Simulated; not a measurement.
# Sn2Ca2O6, PBE: a self-consistent calculation at fixed positions

Program: an electronic-structure code (development build), plane waves with its own PAW datasets. The cell matches entry 1004020 of the Crystallography Open Database, at 1.038 times its volume per atom.

## Input

Lengths are in Å, energies in eV and positions fractional. Keys for the starting density, mixing and convergence are left out.

```yaml
crystal:
  lattice:
    - [2.540236, -1.817288, -4.594268]
    - [0.0, 3.123343, -4.594268]
    - [3.534534, 1.817288, 4.594268]
  atoms:
    - { symbol: Sn, position: [0.1553, 0.1553, 0.4659] }
    - { symbol: Sn, position: [0.8447, 0.8447, 0.5341] }
    - { symbol: Ca, position: [0.367, 0.367, 0.101] }
    - { symbol: Ca, position: [0.633, 0.633, 0.899] }
    - { symbol: O, position: [0.553, 0.96, 0.713] }
    - { symbol: O, position: [0.2, 0.553, 0.713] }
    - { symbol: O, position: [0.96, 0.2, 0.713] }
    - { symbol: O, position: [0.447, 0.04, 0.287] }
    - { symbol: O, position: [0.8, 0.447, 0.287] }
    - { symbol: O, position: [0.04, 0.8, 0.287] }
kpoints:
  mp_grid: { grid: [4, 4, 4], shift: [0.0, 0.0, 0.5] }
magnetization:
  spin_polarized: false
scf:
  occupations: { method: gaussian, width: 0.1817 }
  lower_state_search: "off"
hamiltonian:
  pseudopotentials: { kind: paw }
  xc: pbe
basis:
  ecutwfc: 420
```

## Result

- Free energy: -19093.9575 eV per cell, -1909.3958 eV per atom (its zero depends on the PAW datasets)
- Energy extrapolated to zero smearing: -19093.9575 eV per cell
- Valence electrons: 84
- k-points at the start of the run: 12
- Spin: not polarised

Electrons near each atom are the smooth valence density's integral over a sphere (radii in Å: Sn 1.40, Ca 1.40, O 0.95). The spheres may overlap, only waves up to 11 Å⁻¹ are summed, and the values aren't ionic charges.

| Atom | Electrons |
|---|---|
| Sn 1 | 12.79 |
| Sn 2 | 12.79 |
| Ca 3 | 8.54 |
| Ca 4 | 8.54 |
| O 5 | 5.74 |
| O 6 | 5.74 |
| O 7 | 5.74 |
| O 8 | 5.74 |
| O 9 | 5.74 |
| O 10 | 5.74 |

Long-wave Fourier components of the smooth valence density, as its integral over the cell times exp(-iG·r), in electrons:

| h k l | d, Å | Re | Im |
|---|---|---|---|
| 0 0 1 | 5.159 | -16.8 | 0.00 |
| 0 1 0 | 4.594 | 5.51 | 0.00 |
| 1 0 0 | 4.594 | 5.51 | 0.00 |
| 1 1 -1 | 4.594 | 5.51 | 0.00 |
| 0 1 -1 | 4.086 | -13.4 | 0.00 |
| 1 0 -1 | 4.086 | -13.4 | 0.00 |
| 1 1 0 | 4.086 | -13.4 | 0.00 |
| 1 0 1 | 3.015 | -20.2 | 0.00 |
| 0 1 1 | 3.015 | -20.2 | 0.00 |
| 1 1 -2 | 3.015 | -20.2 | 0.00 |
| 1 2 -1 | 2.778 | 13.8 | 0.00 |
| 1 -1 0 | 2.778 | 13.8 | 0.00 |
| 2 1 -1 | 2.778 | 13.8 | 0.00 |
| 0 1 -2 | 2.603 | 6.40 | 0.00 |

This state isn't known to be the ground state.
